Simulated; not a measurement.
# Si2AgTlSr, r2SCAN: a self-consistent calculation at fixed positions

Program: an electronic-structure code (development build), plane waves with its own PAW datasets. The cell is a crystal's, with a point defect. It was generated, and needn't be a real material.

## Input

Lengths are in Å, energies in eV and positions fractional. Keys for the starting density, mixing and convergence are left out.

```yaml
crystal:
  lattice:
    - [-0.139962, 4.393518, -0.13076]
    - [4.628742, -0.139962, -0.032743]
    - [2.283561, 2.283212, -5.559892]
  atoms:
    - { symbol: Si, position: [0.393763, 0.404937, 0.199093] }
    - { symbol: Si, position: [0.545373, 0.54241, 0.787452] }
    - { symbol: Ag, position: [0.719467, 0.280499, 0.496769] }
    - { symbol: Tl, position: [0.227957, 0.747905, 0.49118] }
    - { symbol: Sr, position: [0.986989, 0.959198, 0.045455] }
kpoints:
  mp_grid: { grid: [5, 4, 4], shift: [0.5, 0.0, 0.5] }
magnetization:
  spin_polarized: false
scf:
  occupations: { method: fermi_dirac, width: 0.1003 }
  lower_state_search: "off"
hamiltonian:
  pseudopotentials: { kind: paw }
  xc: r2scan
basis:
  ecutwfc: 500
```

## Result

- Free energy: -23895.9663 eV per cell, -4779.1933 eV per atom (its zero depends on the PAW datasets)
- Energy extrapolated to zero smearing: -23895.9406 eV per cell
- Valence electrons: 50
- k-points at the start of the run: 40
- Spin: not polarised

Electrons near each atom are the smooth valence density's integral over a sphere (radii in Å: Si 1.40, Ag 1.40, Tl 1.40, Sr 1.40). The spheres may overlap, only waves up to 11 Å⁻¹ are summed, and the values aren't ionic charges.

| Atom | Electrons |
|---|---|
| Si 1 | 3.35 |
| Si 2 | 3.39 |
| Ag 3 | 18.16 |
| Tl 4 | 11.47 |
| Sr 5 | 8.07 |

Long-wave Fourier components of the smooth valence density, as its integral over the cell times exp(-iG·r), in electrons:

| h k l | d, Å | Re | Im |
|---|---|---|---|
| 0 0 1 | 5.471 | -18.4 | -3.01 |
| 0 1 1 | 4.283 | 6.90 | 5.09 |
| 0 1 0 | 4.231 | -0.73 | -4.81 |
| 1 0 1 | 4.153 | 4.80 | -7.86 |
| 1 0 0 | 3.987 | 0.98 | 5.67 |
| 1 -1 0 | 3.284 | -12.3 | -6.83 |
| 1 1 1 | 3.085 | -13.3 | -0.66 |
| 1 0 2 | 2.888 | 3.68 | 3.67 |
| 0 1 2 | 2.887 | 2.53 | -6.64 |
| 1 -1 1 | 2.857 | 22.2 | 4.10 |
| 0 1 -1 | 2.840 | 6.19 | 7.54 |
| 1 -1 -1 | 2.777 | 22.0 | 5.12 |
| 1 1 2 | 2.750 | 21.7 | 1.07 |
| 0 0 2 | 2.735 | 20.0 | -1.17 |

This state isn't known to be the ground state.
